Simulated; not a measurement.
# Ba2YO6Tl, a composed functional: a self-consistent calculation at fixed positions

Program: an electronic-structure code (development build), plane waves with its own PAW datasets. The cell is a known structure type with other elements put in, then strained and with its atoms displaced. It was generated, and needn't be a real material.

## Input

Lengths are in Å, energies in eV and positions fractional. Keys for the starting density, mixing and convergence are left out.

```yaml
crystal:
  lattice:
    - [0.083393, 4.01382, 3.922889]
    - [4.16695, -0.10708, 4.113362]
    - [4.142005, 4.179347, -0.082134]
  atoms:
    - { symbol: Ba, position: [0.242459, 0.248708, 0.256817] }
    - { symbol: Ba, position: [0.751891, 0.738903, 0.755402] }
    - { symbol: "Y", position: [0.505252, 0.491132, 0.496909] }
    - { symbol: O, position: [0.746904, 0.248328, 0.250959] }
    - { symbol: O, position: [0.245296, 0.754258, 0.249847] }
    - { symbol: O, position: [0.249527, 0.750918, 0.748253] }
    - { symbol: O, position: [0.7515, 0.249526, 0.746835] }
    - { symbol: O, position: [0.259825, 0.250179, 0.743861] }
    - { symbol: O, position: [0.763124, 0.760832, 0.248631] }
    - { symbol: Tl, position: [0.001972, 0.008684, 0.995714] }
kpoints:
  mp_grid: { grid: [4, 4, 4], shift: [0.5, 0.5, 0.5] }
magnetization:
  spin_polarized: false
scf:
  occupations: { method: fermi_dirac }
  lower_state_search: "off"
hamiltonian:
  pseudopotentials: { kind: paw }
  xc: { exchange: { slater: 0.49, rpw86: 0.51 }, correlation: lda }
basis:
  ecutwfc: 420
```

## Result

- Free energy: -30498.0079 eV per cell, -3049.8008 eV per atom (its zero depends on the PAW datasets)
- Energy extrapolated to zero smearing: -30497.9629 eV per cell
- Valence electrons: 80
- k-points at the start of the run: 32
- Spin: not polarised

Electrons near each atom are the smooth valence density's integral over a sphere (radii in Å: Ba 1.40, Y 1.40, O 0.95, Tl 1.40). The spheres may overlap, only waves up to 11 Å⁻¹ are summed, and the values aren't ionic charges.

| Atom | Electrons |
|---|---|
| Ba 1 | 7.41 |
| Ba 2 | 7.41 |
| Y 3 | 9.88 |
| O 4 | 5.75 |
| O 5 | 5.70 |
| O 6 | 5.70 |
| O 7 | 5.72 |
| O 8 | 5.76 |
| O 9 | 5.71 |
| Tl 10 | 12.07 |

Long-wave Fourier components of the smooth valence density, as its integral over the cell times exp(-iG·r), in electrons:

| h k l | d, Å | Re | Im |
|---|---|---|---|
| 0 1 0 | 4.866 | 2.03 | -0.98 |
| 0 0 1 | 4.824 | 1.37 | 0.11 |
| 1 1 1 | 4.698 | 2.52 | -0.74 |
| 1 0 0 | 4.572 | 2.35 | 0.13 |
| 1 0 1 | 4.143 | 15.6 | -0.32 |
| 0 1 1 | 4.111 | 15.6 | 0.10 |
| 1 1 0 | 4.051 | 15.7 | 0.21 |
| 0 1 -1 | 2.998 | 9.86 | 0.90 |
| 1 1 2 | 2.941 | 9.44 | -0.76 |
| 1 2 1 | 2.926 | 9.44 | 1.11 |
| 1 -1 0 | 2.896 | 9.14 | -0.92 |
| 1 0 -1 | 2.847 | 8.90 | 0.57 |
| 2 1 1 | 2.805 | 8.70 | 1.34 |
| 1 0 2 | 2.543 | 0.81 | 0.22 |

This state isn't known to be the ground state.
